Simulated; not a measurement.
# Pd6Te4, ωPBEh: a self-consistent calculation at fixed positions

Program: an electronic-structure code (development build), plane waves with its own PAW datasets. The cell is a known structure type with other elements put in, then strained and with its atoms displaced. It was generated, and needn't be a real material.

## Input

Lengths are in Å, energies in eV and positions fractional. Keys for the starting density, mixing and convergence are left out.

```yaml
crystal:
  lattice:
    - [7.178587, 0.096344, 0.108473]
    - [0.096344, 7.270767, 0.180715]
    - [0.06681, 0.111305, 4.548324]
  atoms:
    - { symbol: Pd, position: [0.010491, 0.996883, 0.040722] }
    - { symbol: Pd, position: [0.505619, 0.517938, 0.068718] }
    - { symbol: Pd, position: [0.313966, 0.815517, 0.247282] }
    - { symbol: Pd, position: [0.876671, 0.667735, 0.720606] }
    - { symbol: Pd, position: [0.643775, 0.135159, 0.285846] }
    - { symbol: Pd, position: [0.142294, 0.349807, 0.730465] }
    - { symbol: Te, position: [0.225032, 0.713827, 0.679891] }
    - { symbol: Te, position: [0.678164, 0.816371, 0.324356] }
    - { symbol: Te, position: [0.819623, 0.304628, 0.764516] }
    - { symbol: Te, position: [0.330238, 0.177003, 0.349124] }
kpoints:
  mp_grid: { grid: [2, 2, 2], shift: [0, 0, 0] }
magnetization:
  spin_polarized: false
scf:
  occupations: { method: fermi_dirac }
hamiltonian:
  pseudopotentials: { kind: paw }
  xc: wpbeh
basis:
  ecutwfc: 420
```

## Result

The hybrid ran on the mesh above. Its free energy and density were then corrected to a 3×3×4 mesh, by adding the change that a PBE run showed between the two meshes.

- Free energy: -69760.5658 eV per cell, -6976.0566 eV per atom (its zero depends on the PAW datasets)
- Valence electrons: 172
- k-points at the start of the run: 8
- Spin: not polarised

Electrons near each atom are the smooth valence density's integral over a sphere (radii in Å: Pd 1.40, Te 1.40). The spheres may overlap, only waves up to 11 Å⁻¹ are summed, and the values aren't ionic charges.

| Atom | Electrons |
|---|---|
| Pd 1 | 17.15 |
| Pd 2 | 17.13 |
| Pd 3 | 17.82 |
| Pd 4 | 17.38 |
| Pd 5 | 17.71 |
| Pd 6 | 17.49 |
| Te 7 | 14.46 |
| Te 8 | 14.24 |
| Te 9 | 14.16 |
| Te 10 | 14.26 |

Long-wave Fourier components of the smooth valence density, as its integral over the cell times exp(-iG·r), in electrons:

| h k l | d, Å | Re | Im |
|---|---|---|---|
| 0 1 0 | 7.262 | 3.83 | 6.62 |
| 1 0 0 | 7.174 | 0.66 | -4.87 |
| 1 1 0 | 5.170 | 9.15 | 0.35 |
| 1 -1 0 | 5.040 | -1.99 | 1.88 |
| 0 0 1 | 4.543 | 3.30 | -7.47 |
| 0 1 1 | 3.938 | 1.21 | -42.3 |
| 1 0 1 | 3.889 | 4.71 | 52.7 |
| 1 0 -1 | 3.789 | 4.81 | -45.3 |
| 0 1 -1 | 3.770 | -7.10 | 39.2 |
| 0 2 0 | 3.631 | -27.1 | -3.23 |
| 2 0 0 | 3.587 | -17.7 | -0.20 |
| 1 1 1 | 3.510 | 38.2 | -19.2 |
| 1 -1 -1 | 3.397 | 23.4 | 8.67 |
| 1 -1 1 | 3.352 | 21.5 | -5.32 |

This state isn't known to be the ground state.
